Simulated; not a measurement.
# K2F6IrNa, a composed functional: a self-consistent calculation at fixed positions

Program: an electronic-structure code (development build), plane waves with its own PAW datasets. The cell is a known structure type with other elements put in, then strained and with its atoms displaced. It was generated, and needn't be a real material.

## Input

Lengths are in Å, energies in eV and positions fractional. Keys for the starting density, mixing and convergence are left out.

```yaml
crystal:
  lattice:
    - [-0.047837, 4.094549, 4.103825]
    - [4.280186, -0.036988, 4.092975]
    - [4.485135, 4.288649, -0.241936]
  atoms:
    - { symbol: K, position: [0.257594, 0.238005, 0.247846] }
    - { symbol: K, position: [0.717453, 0.769673, 0.73328] }
    - { symbol: F, position: [0.764788, 0.18519, 0.253487] }
    - { symbol: F, position: [0.243181, 0.764434, 0.245403] }
    - { symbol: F, position: [0.226436, 0.746697, 0.778916] }
    - { symbol: F, position: [0.756958, 0.219502, 0.773406] }
    - { symbol: F, position: [0.260724, 0.215894, 0.746837] }
    - { symbol: F, position: [0.747288, 0.778264, 0.238976] }
    - { symbol: Ir, position: [0.004496, 0.999817, 0.970372] }
    - { symbol: Na, position: [0.537883, 0.489831, 0.446905] }
kpoints:
  mp_grid: { grid: [4, 4, 4], shift: [0.5, 0.0, 0.5] }
magnetization:
  spin_polarized: false
scf:
  occupations: { method: fermi_dirac }
  lower_state_search: "off"
hamiltonian:
  pseudopotentials: { kind: paw }
  xc: { exchange: { b88: 0.89, slater: 0.11 }, correlation: pbe }
basis:
  ecutwfc: 420
```

## Result

- Free energy: -21332.4091 eV per cell, -2133.2409 eV per atom (its zero depends on the PAW datasets)
- Energy extrapolated to zero smearing: -21332.4090 eV per cell
- Valence electrons: 86
- k-points at the start of the run: 32
- Spin: not polarised

Electrons near each atom are the smooth valence density's integral over a sphere (radii in Å: K 1.40, F 0.96, Ir 1.40, Na 1.40). The spheres may overlap, only waves up to 11 Å⁻¹ are summed, and the values aren't ionic charges.

| Atom | Electrons |
|---|---|
| K 1 | 7.80 |
| K 2 | 7.81 |
| F 3 | 6.70 |
| F 4 | 6.69 |
| F 5 | 6.73 |
| F 6 | 6.78 |
| F 7 | 6.72 |
| F 8 | 6.71 |
| Ir 9 | 16.32 |
| Na 10 | 8.53 |

Long-wave Fourier components of the smooth valence density, as its integral over the cell times exp(-iG·r), in electrons:

| h k l | d, Å | Re | Im |
|---|---|---|---|
| 0 0 1 | 5.184 | 8.00 | -0.30 |
| 1 0 0 | 4.876 | 5.75 | 1.32 |
| 0 1 0 | 4.872 | 13.9 | 0.21 |
| 1 1 1 | 4.806 | 10.0 | 1.24 |
| 0 1 1 | 4.399 | 19.5 | 4.14 |
| 1 1 0 | 4.210 | 19.3 | 1.38 |
| 1 0 1 | 4.204 | 19.9 | 1.00 |
| 1 0 -1 | 3.132 | 15.2 | -5.68 |
| 1 1 2 | 3.092 | 14.6 | 9.70 |
| 0 1 -1 | 3.057 | 15.3 | -1.98 |
| 1 -1 0 | 2.989 | 15.5 | 0.76 |
| 1 2 1 | 2.958 | 16.7 | 0.19 |
| 2 1 1 | 2.898 | 14.5 | 4.32 |
| 0 1 2 | 2.715 | -1.24 | -1.25 |

This state isn't known to be the ground state.
